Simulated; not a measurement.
# MnTe7Cs3, r2SCAN: a self-consistent calculation at fixed positions

Program: an electronic-structure code (development build), plane waves with its own PAW datasets. The cell is a crystal's, with a point defect. It was generated, and needn't be a real material.

## Input

Lengths are in Å, energies in eV and positions fractional. Keys for the starting density, mixing and convergence are left out.

```yaml
crystal:
  lattice:
    - [0.002307, 5.396911, -0.018994]
    - [5.457427, 0.002307, -0.005852]
    - [2.744901, 2.748403, -14.038222]
  atoms:
    - { symbol: Mn, position: [0.560222, 0.595476, 0.810534] }
    - { symbol: Te, position: [0.653057, 0.160189, 0.803578] }
    - { symbol: Te, position: [0.013966, 0.634721, 0.817484] }
    - { symbol: Te, position: [0.393146, 0.902983, 0.206837] }
    - { symbol: Te, position: [0.847076, 0.359656, 0.197368] }
    - { symbol: Te, position: [0.30546, 0.251899, 0.407237] }
    - { symbol: Te, position: [0.713374, 0.663411, 0.612861] }
    - { symbol: Te, position: [0.455742, 0.468737, 0.990798] }
    - { symbol: Cs, position: [0.032481, 0.963573, 0.977633] }
    - { symbol: Cs, position: [0.229628, 0.170349, 0.633691] }
    - { symbol: Cs, position: [0.782321, 0.825244, 0.351803] }
kpoints:
  mp_grid: { grid: [4, 4, 2], shift: [0.0, 0.5, 0.5] }
magnetization:
  spin_polarized: false
scf:
  occupations: { method: fermi_dirac }
  lower_state_search: "off"
hamiltonian:
  pseudopotentials: { kind: paw }
  xc: r2scan
basis:
  ecutwfc: 500
```

## Result

- Free energy: -69925.1503 eV per cell, -6356.8318 eV per atom (its zero depends on the PAW datasets)
- Energy extrapolated to zero smearing: -69924.8867 eV per cell
- Valence electrons: 154
- k-points at the start of the run: 16
- Spin: not polarised

Electrons near each atom are the smooth valence density's integral over a sphere (radii in Å: Mn 1.40, Te 1.40, Cs 1.40). The spheres may overlap, only waves up to 11 Å⁻¹ are summed, and the values aren't ionic charges.

| Atom | Electrons |
|---|---|
| Mn 1 | 14.54 |
| Te 2 | 14.12 |
| Te 3 | 14.13 |
| Te 4 | 13.89 |
| Te 5 | 13.88 |
| Te 6 | 13.97 |
| Te 7 | 14.02 |
| Te 8 | 14.03 |
| Cs 9 | 6.72 |
| Cs 10 | 6.72 |
| Cs 11 | 6.74 |

Long-wave Fourier components of the smooth valence density, as its integral over the cell times exp(-iG·r), in electrons:

| h k l | d, Å | Re | Im |
|---|---|---|---|
| 0 0 1 | 14.025 | 14.5 | 15.9 |
| 0 0 2 | 7.013 | -28.1 | 15.4 |
| 0 1 1 | 5.359 | -24.5 | -14.8 |
| 0 1 0 | 5.355 | -18.4 | 0.49 |
| 1 0 1 | 5.306 | -20.8 | -1.02 |
| 1 0 0 | 5.293 | -21.6 | 12.6 |
| 0 1 2 | 4.718 | 1.21 | -10.6 |
| 0 1 -1 | 4.709 | 3.77 | 20.7 |
| 1 0 2 | 4.688 | 5.83 | -23.6 |
| 0 0 3 | 4.675 | -17.7 | 3.76 |
| 1 0 -1 | 4.660 | 12.5 | 5.87 |
| 0 1 3 | 3.916 | -11.7 | 0.05 |
| 0 1 -2 | 3.908 | -8.92 | -3.02 |
| 1 0 3 | 3.903 | -10.5 | -9.29 |

This state isn't known to be the ground state.
